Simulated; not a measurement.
# ReFeS2, PBE: a self-consistent calculation at fixed positions

Program: an electronic-structure code (development build), plane waves with its own PAW datasets. The cell is a known structure type with other elements put in, at an estimated volume. It was generated, and needn't be a real material.

## Input

Lengths are in Å, energies in eV and positions fractional. Keys for the starting density, mixing and convergence are left out.

```yaml
crystal:
  lattice:
    - [1.67413449, 2.89968265, 0.0]
    - [-1.67413449, 2.89968265, 0.0]
    - [-1.67413449, 0.96655792, 6.53132198]
  atoms:
    - { symbol: Re, position: [0.1527, 0.6946, 0.4581], spin: 2, spin_axis: [1.0, 0.0, 0.0] }
    - { symbol: Fe, position: [0.0, 0.0, 0.0], spin: 4, spin_axis: [1.0, 0.0, 0.0] }
    - { symbol: S, position: [0.2703, 0.4594, 0.8109] }
    - { symbol: S, position: [0.7324, 0.5352, 0.1972] }
kpoints:
  mp_grid: { grid: [6, 6, 3], shift: [0.0, 0.5, 0.0] }
magnetization:
  noncollinear: true
  spin_orbit: false
  spin_spiral: { q: [0.0, 0.0, 0.0] }
scf:
  occupations: { method: fermi_dirac }
hamiltonian:
  pseudopotentials: { kind: paw }
  xc: pbe
basis:
  ecutwfc: 420
```

## Result

- Free energy: -17152.1656 eV per cell, -4288.0414 eV per atom (its zero depends on the PAW datasets)
- Energy extrapolated to zero smearing: -17152.0982 eV per cell
- Valence electrons: 43
- k-points at the start of the run: 33
- Spin: spinor wavefunctions

Electrons near each atom are the smooth valence density's integral over a sphere (radii in Å: Re 1.40, Fe 1.40, S 1.32). The spheres may overlap, only waves up to 11 Å⁻¹ are summed, and the values aren't ionic charges. The spin moments are the program's own, under a smooth weight round each atom that overlaps its neighbours', so an atom can show some of a neighbour's spin and they needn't add up to the total. Each is in the spiral's frame at its atom.

| Atom | Electrons | Spin moment (x, y, z), μB |
|---|---|---|
| Re 1 | 13.37 | -0.04, 0.00, 0.00 |
| Fe 2 | 16.19 | 0.80, 0.00, 0.00 |
| S 3 | 5.59 | 0.03, 0.00, 0.00 |
| S 4 | 5.59 | 0.02, 0.00, 0.00 |

Long-wave Fourier components of the smooth valence density, as its integral over the cell times exp(-iG·r), in electrons:

| h k l | d, Å | Re | Im |
|---|---|---|---|
| 0 0 1 | 6.531 | 5.66 | -3.40 |
| 0 0 2 | 3.266 | 15.3 | 4.68 |
| 1 0 0 | 2.868 | 15.0 | -6.35 |
| 0 1 1 | 2.868 | 15.0 | -6.35 |
| 1 1 0 | 2.868 | 15.0 | 6.35 |
| 0 1 0 | 2.780 | 4.09 | 6.93 |
| 1 0 -1 | 2.780 | 4.09 | 6.92 |
| 1 1 1 | 2.780 | 4.09 | -6.92 |
| 0 1 2 | 2.495 | 8.24 | 4.09 |
| 1 0 1 | 2.495 | 8.24 | 4.08 |
| 1 1 -1 | 2.495 | 8.24 | -4.08 |
| 0 1 -1 | 2.331 | 8.49 | -5.89 |
| 1 0 -2 | 2.331 | 8.49 | -5.90 |
| 1 1 2 | 2.331 | 8.49 | 5.90 |

This state isn't known to be the ground state.
